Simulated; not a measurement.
# Pt2Hg2As2S6, a composed functional: a self-consistent calculation at fixed positions

Program: an electronic-structure code (development build), plane waves with its own PAW datasets. The cell is a known structure type with other elements put in, at an estimated volume, with no exact symmetry. It was generated, and needn't be a real material.

## Input

Lengths are in Å, energies in eV and positions fractional. Keys for the starting density, mixing and convergence are left out.

```yaml
crystal:
  lattice:
    - [-7.7297312, 0.01737897, 0.08021087]
    - [-1.43022101, -5.62776506, 2.8874869]
    - [-1.45558653, 5.68396361, 2.9810475]
  atoms:
    - { symbol: Pt, position: [0.756682, 0.995287, 0.041724] }
    - { symbol: Pt, position: [0.288649, 0.996104, 0.946591] }
    - { symbol: Hg, position: [0.198206, 0.682772, 0.331905] }
    - { symbol: Hg, position: [0.721391, 0.336937, 0.715479] }
    - { symbol: As, position: [0.690725, 0.696989, 0.372598] }
    - { symbol: As, position: [0.219172, 0.360725, 0.662211] }
    - { symbol: S, position: [0.568534, 0.451916, 0.457589] }
    - { symbol: S, position: [0.096562, 0.461014, 0.447119] }
    - { symbol: S, position: [0.024944, 0.178595, 0.741719] }
    - { symbol: S, position: [0.533011, 0.734448, 0.189199] }
    - { symbol: S, position: [0.573276, 0.029768, 0.766689] }
    - { symbol: S, position: [0.06829, 0.758418, 0.031239] }
kpoints:
  mp_grid: { grid: [3, 4, 4], shift: [0.0, 0.5, 0.5] }
magnetization:
  spin_polarized: false
scf:
  occupations: { method: fermi_dirac, width: 0.0793 }
  lower_state_search: "off"
hamiltonian:
  pseudopotentials: { kind: paw }
  xc: { exchange: { rpw86: 0.45, pbe: 0.55 }, correlation: vwn5 }
basis:
  ecutwfc: 420
```

## Result

- Free energy: -68556.3574 eV per cell, -5713.0298 eV per atom (its zero depends on the PAW datasets)
- Energy extrapolated to zero smearing: -68556.3075 eV per cell
- Valence electrons: 142
- k-points at the start of the run: 24
- Spin: not polarised

Electrons near each atom are the smooth valence density's integral over a sphere (radii in Å: Pt 1.40, Hg 1.40, As 1.40, S 1.32). The spheres may overlap, only waves up to 11 Å⁻¹ are summed, and the values aren't ionic charges.

| Atom | Electrons |
|---|---|
| Pt 1 | 16.76 |
| Pt 2 | 16.76 |
| Hg 3 | 18.80 |
| Hg 4 | 18.64 |
| As 5 | 14.72 |
| As 6 | 14.36 |
| S 7 | 5.37 |
| S 8 | 5.72 |
| S 9 | 5.44 |
| S 10 | 5.70 |
| S 11 | 5.57 |
| S 12 | 5.42 |

Long-wave Fourier components of the smooth valence density, as its integral over the cell times exp(-iG·r), in electrons:

| h k l | d, Å | Re | Im |
|---|---|---|---|
| 1 0 0 | 6.901 | -3.32 | 0.09 |
| 0 1 -1 | 5.655 | -3.62 | -2.34 |
| 1 0 1 | 5.317 | -3.85 | 2.82 |
| 1 1 0 | 5.255 | 3.50 | 2.43 |
| 0 0 1 | 5.223 | -0.96 | 5.76 |
| 0 1 0 | 5.152 | -0.37 | 5.66 |
| 1 1 -1 | 4.382 | -9.77 | 1.43 |
| 1 -1 1 | 4.367 | 4.12 | -9.31 |
| 2 0 1 | 3.625 | -8.87 | 16.1 |
| 2 1 0 | 3.610 | 5.38 | 22.2 |
| 1 0 -1 | 3.537 | 1.42 | 2.46 |
| 1 -1 0 | 3.511 | -10.2 | 5.28 |
| 2 0 0 | 3.450 | -51.6 | -30.5 |
| 1 1 1 | 3.268 | 10.6 | -0.23 |

This state isn't known to be the ground state.
